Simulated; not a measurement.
# Au4Mo4, PBE0: a self-consistent calculation at fixed positions

Program: an electronic-structure code (development build), plane waves with its own PAW datasets. The cell is a known structure type with other elements put in, at an estimated volume. It was generated, and needn't be a real material.

## Input

Lengths are in Å, energies in eV and positions fractional. Keys for the starting density, mixing and convergence are left out.

```yaml
crystal:
  lattice:
    - [5.023456, 0.0, 0.0]
    - [0.0, 5.023456, 0.0]
    - [0.0, 0.0, 5.023456]
  atoms:
    - { symbol: Au, position: [0.15, 0.15, 0.15] }
    - { symbol: Au, position: [0.35, 0.85, 0.65] }
    - { symbol: Au, position: [0.65, 0.35, 0.85] }
    - { symbol: Au, position: [0.85, 0.65, 0.35] }
    - { symbol: Mo, position: [0.844, 0.844, 0.844] }
    - { symbol: Mo, position: [0.656, 0.156, 0.344] }
    - { symbol: Mo, position: [0.344, 0.656, 0.156] }
    - { symbol: Mo, position: [0.156, 0.344, 0.656] }
kpoints:
  mp_grid: { grid: [2, 2, 2], shift: [0, 0, 0] }
magnetization:
  spin_polarized: false
scf:
  occupations: { method: fermi_dirac }
hamiltonian:
  pseudopotentials: { kind: paw }
  xc: pbe0
basis:
  ecutwfc: 420
```

## Result

The hybrid ran on the mesh above. Its free energy and density were then corrected to a 4×4×4 mesh, by adding the change that a PBE run showed between the two meshes.

- Free energy: -72421.6426 eV per cell, -9052.7053 eV per atom (its zero depends on the PAW datasets)
- Valence electrons: 132
- k-points at the start of the run: 4
- Spin: not polarised

Electrons near each atom are the smooth valence density's integral over a sphere (radii in Å: Au 1.40, Mo 1.40). The spheres may overlap, only waves up to 11 Å⁻¹ are summed, and the values aren't ionic charges.

| Atom | Electrons |
|---|---|
| Au 1 | 18.27 |
| Au 2 | 18.27 |
| Au 3 | 18.27 |
| Au 4 | 18.27 |
| Mo 5 | 12.67 |
| Mo 6 | 12.67 |
| Mo 7 | 12.67 |
| Mo 8 | 12.67 |

Long-wave Fourier components of the smooth valence density, as its integral over the cell times exp(-iG·r), in electrons:

| h k l | d, Å | Re | Im |
|---|---|---|---|
| 0 1 1 | 3.552 | 0.00 | -8.69 |
| 0 1 -1 | 3.552 | 0.00 | -8.69 |
| 1 0 1 | 3.552 | 0.00 | -8.69 |
| 1 0 -1 | 3.552 | 0.00 | 8.69 |
| 1 1 0 | 3.552 | 0.00 | -8.69 |
| 1 -1 0 | 3.552 | 0.00 | -8.69 |
| 1 1 1 | 2.900 | 14.3 | 7.16 |
| 1 1 -1 | 2.900 | 14.3 | -7.16 |
| 1 -1 1 | 2.900 | 14.3 | -7.16 |
| 1 -1 -1 | 2.900 | 14.3 | 7.16 |
| 0 0 2 | 2.512 | -21.3 | 0.00 |
| 0 2 0 | 2.512 | -21.3 | 0.00 |
| 2 0 0 | 2.512 | -21.3 | 0.00 |
| 0 1 2 | 2.247 | 0.00 | -8.10 |

This state isn't known to be the ground state.
